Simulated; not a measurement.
# S16Cu2Fe2Cr8, PBEsol: a self-consistent calculation at fixed positions

Program: an electronic-structure code (development build), plane waves with its own PAW datasets. The cell is a slab in vacuum. It was generated, and needn't be a real material.

## Input

Lengths are in Å, energies in eV and positions fractional. Keys for the starting density, mixing and convergence are left out.

```yaml
crystal:
  lattice:
    - [9.745947, 0.0, 0.0]
    - [-0.113058, 7.179987, 0.0]
    - [0.0, 0.0, 18.329755]
  atoms:
    - { symbol: S, position: [0.734467, 0.34266, 0.047939] }
    - { symbol: S, position: [0.258411, 0.839844, 0.243856] }
    - { symbol: S, position: [0.522091, 0.126152, 0.128041] }
    - { symbol: S, position: [0.038951, 0.623054, 0.334437] }
    - { symbol: S, position: [0.024545, 0.611989, 0.154076] }
    - { symbol: S, position: [0.539927, 0.116726, 0.355701] }
    - { symbol: S, position: [0.74021, 0.880706, 0.045258] }
    - { symbol: S, position: [0.257836, 0.387306, 0.243261] }
    - { symbol: S, position: [0.252888, 0.382814, 0.045085] }
    - { symbol: S, position: [0.778808, 0.872323, 0.242838] }
    - { symbol: S, position: [0.005262, 0.112494, 0.1503] }
    - { symbol: S, position: [0.531781, 0.624087, 0.351697] }
    - { symbol: S, position: [0.501344, 0.615384, 0.14051] }
    - { symbol: S, position: [0.016937, 0.119969, 0.342283] }
    - { symbol: S, position: [0.247341, 0.83972, 0.040779] }
    - { symbol: S, position: [0.78442, 0.365787, 0.247054] }
    - { symbol: Cu, position: [0.874549, 0.605241, 0.044548] }
    - { symbol: Cu, position: [0.387482, 0.12523, 0.247549] }
    - { symbol: Fe, position: [0.125088, 0.108722, 0.043392] }
    - { symbol: Fe, position: [0.649746, 0.610722, 0.251268] }
    - { symbol: Cr, position: [0.495466, 0.869424, 0.04449] }
    - { symbol: Cr, position: [0.026371, 0.376881, 0.247772] }
    - { symbol: Cr, position: [0.266659, 0.622208, 0.146397] }
    - { symbol: Cr, position: [0.779186, 0.116767, 0.343825] }
    - { symbol: Cr, position: [0.76066, 0.120731, 0.147084] }
    - { symbol: Cr, position: [0.285389, 0.617581, 0.344407] }
    - { symbol: Cr, position: [0.499948, 0.358537, 0.049455] }
    - { symbol: Cr, position: [0.02478, 0.871036, 0.244714] }
kpoints:
  mp_grid: { grid: [2, 3, 1], shift: [0.0, 0.0, 0.0] }
magnetization:
  spin_polarized: false
scf:
  occupations: { method: cold, width: 0.0143 }
  lower_state_search: "off"
hamiltonian:
  pseudopotentials: { kind: paw }
  xc: pbesol
basis:
  ecutwfc: 420
```

## Result

- Free energy: -63020.3630 eV per cell, -2250.7272 eV per atom (its zero depends on the PAW datasets)
- Energy extrapolated to zero smearing: -63020.3622 eV per cell
- Valence electrons: 278
- k-points at the start of the run: 4
- Spin: not polarised

Electrons near each atom are the smooth valence density's integral over a sphere (radii in Å: S 1.32, Cu 1.40, Fe 1.40, Cr 1.40). The spheres may overlap, only waves up to 11 Å⁻¹ are summed, and the values aren't ionic charges.

| Atom | Electrons |
|---|---|
| S 1 | 5.29 |
| S 2 | 5.38 |
| S 3 | 5.40 |
| S 4 | 5.27 |
| S 5 | 5.32 |
| S 6 | 5.11 |
| S 7 | 5.20 |
| S 8 | 5.39 |
| S 9 | 5.23 |
| S 10 | 5.32 |
| S 11 | 5.33 |
| S 12 | 5.21 |
| S 13 | 5.29 |
| S 14 | 5.24 |
| S 15 | 5.25 |
| S 16 | 5.36 |
| Cu 17 | 18.29 |
| Cu 18 | 18.39 |
| Fe 19 | 15.45 |
| Fe 20 | 15.79 |
| Cr 21 | 13.09 |
| Cr 22 | 13.46 |
| Cr 23 | 13.46 |
| Cr 24 | 13.09 |
| Cr 25 | 13.29 |
| Cr 26 | 13.05 |
| Cr 27 | 13.34 |
| Cr 28 | 13.40 |

Long-wave Fourier components of the smooth valence density, as its integral over the cell times exp(-iG·r), in electrons:

| h k l | d, Å | Re | Im |
|---|---|---|---|
| 0 0 1 | 18.330 | 86.5 | -192 |
| 1 0 0 | 9.745 | 0.23 | -1.71 |
| 0 0 2 | 9.165 | -42.8 | -49.2 |
| 1 0 1 | 8.604 | -5.75 | -3.22 |
| 1 0 -1 | 8.604 | 0.13 | 4.31 |
| 0 1 0 | 7.180 | -2.02 | -0.74 |
| 0 1 1 | 6.685 | -3.29 | 2.27 |
| 0 1 -1 | 6.685 | 0.02 | -0.34 |
| 1 0 2 | 6.676 | -10.4 | 6.83 |
| 1 0 -2 | 6.676 | -9.73 | 4.07 |
| 0 0 3 | 6.110 | 48.7 | -8.32 |
| 1 -1 0 | 5.824 | -7.80 | 4.02 |
| 1 1 0 | 5.737 | 7.48 | 6.72 |
| 0 1 2 | 5.652 | -0.66 | 3.82 |

This state isn't known to be the ground state.
